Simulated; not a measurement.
# Ag2O2Se2La2, r2SCAN: a self-consistent calculation at fixed positions

Program: an electronic-structure code (development build), plane waves with its own PAW datasets. The cell is a known structure type with other elements put in, then strained and with its atoms displaced. It was generated, and needn't be a real material.

## Input

Lengths are in Å, energies in eV and positions fractional. Keys for the starting density, mixing and convergence are left out.

```yaml
crystal:
  lattice:
    - [4.157547, 0.023248, -0.006378]
    - [0.023248, 4.170772, 0.002229]
    - [-0.014234, 0.004976, 9.296208]
  atoms:
    - { symbol: Ag, position: [0.731584, 0.260364, 0.513606] }
    - { symbol: Ag, position: [0.267075, 0.707032, 0.511687] }
    - { symbol: O, position: [0.768946, 0.293867, 0.994917] }
    - { symbol: O, position: [0.239176, 0.718774, 0.013933] }
    - { symbol: Se, position: [0.293566, 0.294637, 0.690456] }
    - { symbol: Se, position: [0.75733, 0.754292, 0.300311] }
    - { symbol: La, position: [0.235505, 0.255115, 0.146206] }
    - { symbol: La, position: [0.767551, 0.746426, 0.864108] }
kpoints:
  mp_grid: { grid: [4, 4, 2], shift: [0.0, 0.5, 0.0] }
magnetization:
  spin_polarized: false
scf:
  occupations: { method: fermi_dirac }
  lower_state_search: "off"
hamiltonian:
  pseudopotentials: { kind: paw }
  xc: r2scan
total_charge: -1
basis:
  ecutwfc: 500
```

## Result

- Free energy: -39828.7195 eV per cell, -4978.5899 eV per atom (its zero depends on the PAW datasets)
- Energy extrapolated to zero smearing: -39828.6503 eV per cell
- Valence electrons: 105
- k-points at the start of the run: 16
- Spin: not polarised

Electrons near each atom are the smooth valence density's integral over a sphere (radii in Å: Ag 1.40, O 0.95, Se 1.40, La 1.40). The spheres may overlap, only waves up to 11 Å⁻¹ are summed, and the values aren't ionic charges.

| Atom | Electrons |
|---|---|
| Ag 1 | 18.18 |
| Ag 2 | 18.21 |
| O 3 | 5.73 |
| O 4 | 5.72 |
| Se 5 | 15.34 |
| Se 6 | 15.15 |
| La 7 | 8.25 |
| La 8 | 8.27 |

Long-wave Fourier components of the smooth valence density, as its integral over the cell times exp(-iG·r), in electrons:

| h k l | d, Å | Re | Im |
|---|---|---|---|
| 0 0 1 | 9.296 | -22.5 | 1.84 |
| 0 0 2 | 4.648 | 18.6 | -6.65 |
| 0 1 0 | 4.171 | -11.1 | 0.13 |
| 1 0 0 | 4.157 | -4.04 | 0.46 |
| 0 1 1 | 3.807 | 18.6 | -2.48 |
| 0 1 -1 | 3.804 | -11.9 | 5.17 |
| 1 0 -1 | 3.800 | -7.71 | 4.70 |
| 1 0 1 | 3.791 | 19.6 | -3.12 |
| 0 1 2 | 3.106 | -25.8 | 2.05 |
| 1 0 -2 | 3.103 | 22.7 | -3.48 |
| 0 1 -2 | 3.103 | 17.1 | -4.00 |
| 0 0 3 | 3.099 | -4.36 | 7.77 |
| 1 0 2 | 3.094 | -23.2 | 2.26 |
| 1 1 0 | 2.961 | 5.64 | 8.73 |

This state isn't known to be the ground state.
